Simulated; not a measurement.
# Te2Th2O2, a composed functional: a self-consistent calculation at fixed positions

Program: an electronic-structure code (development build), plane waves with its own PAW datasets. The cell is strained, with displaced atoms. It was generated, and needn't be a real material.

## Input

Lengths are in Å, energies in eV and positions fractional. Keys for the starting density, mixing and convergence are left out.

```yaml
crystal:
  lattice:
    - [4.110187, -0.012263, 0.053563]
    - [-0.012263, 4.19454, -0.027527]
    - [0.098069, -0.050399, 7.647848]
  atoms:
    - { symbol: Te, position: [0.277286, 0.251032, 0.628027] }
    - { symbol: Te, position: [0.755524, 0.779142, 0.39475] }
    - { symbol: Th, position: [0.26728, 0.268393, 0.176709] }
    - { symbol: Th, position: [0.747092, 0.74182, 0.800339] }
    - { symbol: O, position: [0.717408, 0.292812, 0.004032] }
    - { symbol: O, position: [0.242953, 0.723991, 0.98188] }
kpoints:
  mp_grid: { grid: [3, 3, 2], shift: [0, 0, 0] }
magnetization:
  spin_polarized: false
scf:
  occupations: { method: fermi_dirac }
hamiltonian:
  pseudopotentials: { kind: paw }
  xc:
    exchange: pbe
    correlation: pbe
    exx: [{ coeff: 0.351, omega: 0.931 }, { coeff: 0.085 }]
basis:
  ecutwfc: 420
```

## Result

The hybrid ran on the mesh above. Its free energy and density were then corrected to a 5×4×3 mesh, by adding the change that a PBE run showed between the two meshes.

- Free energy: -41585.3118 eV per cell, -6930.8853 eV per atom (its zero depends on the PAW datasets)
- Valence electrons: 68
- k-points at the start of the run: 10
- Spin: not polarised

Electrons near each atom are the smooth valence density's integral over a sphere (radii in Å: Te 1.40, Th 1.40, O 0.95). The spheres may overlap, only waves up to 11 Å⁻¹ are summed, and the values aren't ionic charges.

| Atom | Electrons |
|---|---|
| Te 1 | 14.31 |
| Te 2 | 14.27 |
| Th 3 | 8.42 |
| Th 4 | 8.44 |
| O 5 | 5.72 |
| O 6 | 5.69 |

Long-wave Fourier components of the smooth valence density, as its integral over the cell times exp(-iG·r), in electrons:

| h k l | d, Å | Re | Im |
|---|---|---|---|
| 0 0 1 | 7.645 | -2.74 | 2.60 |
| 0 1 0 | 4.194 | -1.28 | -0.02 |
| 1 0 0 | 4.109 | -3.24 | 0.11 |
| 0 0 2 | 3.823 | 4.35 | -0.56 |
| 0 1 -1 | 3.698 | -8.18 | -0.47 |
| 1 0 1 | 3.659 | 5.41 | -3.06 |
| 0 1 1 | 3.657 | 0.08 | -2.57 |
| 1 0 -1 | 3.581 | -5.72 | -0.77 |
| 1 -1 0 | 2.943 | 17.1 | -1.79 |
| 1 1 0 | 2.927 | -16.3 | 4.82 |
| 0 1 -2 | 2.844 | 22.3 | 0.05 |
| 1 0 2 | 2.836 | -21.2 | 4.03 |
| 0 1 2 | 2.807 | -24.1 | 3.53 |
| 1 -1 1 | 2.773 | -16.7 | -0.82 |

This state isn't known to be the ground state.
